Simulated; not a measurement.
# F6TaHf, revPBE with spin-orbit coupling: a self-consistent calculation at fixed positions

Program: an electronic-structure code (development build), plane waves with its own PAW datasets. The cell is a known structure type with other elements put in, at an estimated volume. It was generated, and needn't be a real material.

## Input

Lengths are in Å, energies in eV and positions fractional. Keys for the starting density, mixing and convergence are left out.

```yaml
crystal:
  lattice:
    - [0.0, 4.032709, 4.032709]
    - [4.032709, 0.0, 4.032709]
    - [4.032709, 4.032709, 0.0]
  atoms:
    - { symbol: F, position: [0.24491, 0.24491, 0.75509] }
    - { symbol: F, position: [0.75509, 0.75509, 0.24491] }
    - { symbol: F, position: [0.75509, 0.24491, 0.24491] }
    - { symbol: F, position: [0.24491, 0.75509, 0.75509] }
    - { symbol: F, position: [0.24491, 0.75509, 0.24491] }
    - { symbol: F, position: [0.75509, 0.24491, 0.75509] }
    - { symbol: Ta, position: [0.5, 0.5, 0.5] }
    - { symbol: Hf, position: [0.0, 0.0, 0.0] }
kpoints:
  mp_grid: { grid: [4, 4, 4], shift: [0.0, 0.0, 0.0] }
magnetization:
  noncollinear: true
  spin_orbit: true
scf:
  occupations: { method: gaussian, width: 0.0233 }
hamiltonian:
  pseudopotentials: { kind: paw_fr }
  xc: revpbe
basis:
  ecutwfc: 420
```

## Result

- Free energy: -30576.6727 eV per cell, -3822.0841 eV per atom (its zero depends on the PAW datasets)
- Energy extrapolated to zero smearing: -30576.6707 eV per cell
- Valence electrons: 81
- k-points at the start of the run: 8
- Spin: spinor wavefunctions, with every site's spin moment under 0.01 μB

Electrons near each atom are the smooth valence density's integral over a sphere (radii in Å: F 0.96, Ta 1.40, Hf 1.40). The spheres may overlap, only waves up to 11 Å⁻¹ are summed, and the values aren't ionic charges.

| Atom | Electrons |
|---|---|
| F 1 | 6.81 |
| F 2 | 6.81 |
| F 3 | 6.81 |
| F 4 | 6.81 |
| F 5 | 6.81 |
| F 6 | 6.81 |
| Ta 7 | 11.60 |
| Hf 8 | 24.89 |

Long-wave Fourier components of the smooth valence density, as its integral over the cell times exp(-iG·r), in electrons:

| h k l | d, Å | Re | Im |
|---|---|---|---|
| 0 0 1 | 4.657 | 13.1 | 0.00 |
| 0 1 0 | 4.657 | 13.1 | 0.00 |
| 1 0 0 | 4.657 | 13.1 | 0.00 |
| 1 1 1 | 4.657 | 13.1 | 0.00 |
| 0 1 1 | 4.033 | 41.1 | 0.00 |
| 1 0 1 | 4.033 | 41.1 | 0.00 |
| 1 1 0 | 4.033 | 41.1 | 0.00 |
| 0 1 -1 | 2.852 | 12.5 | 0.00 |
| 1 0 -1 | 2.852 | 12.5 | 0.00 |
| 1 1 2 | 2.852 | 12.5 | 0.00 |
| 1 2 1 | 2.852 | 12.5 | 0.00 |
| 1 -1 0 | 2.852 | 12.5 | 0.00 |
| 2 1 1 | 2.852 | 12.5 | 0.00 |
| 0 1 2 | 2.432 | 9.55 | 0.00 |

A later search on this cell and these settings reached a state 66 meV per atom lower, so the state above isn't the ground state.
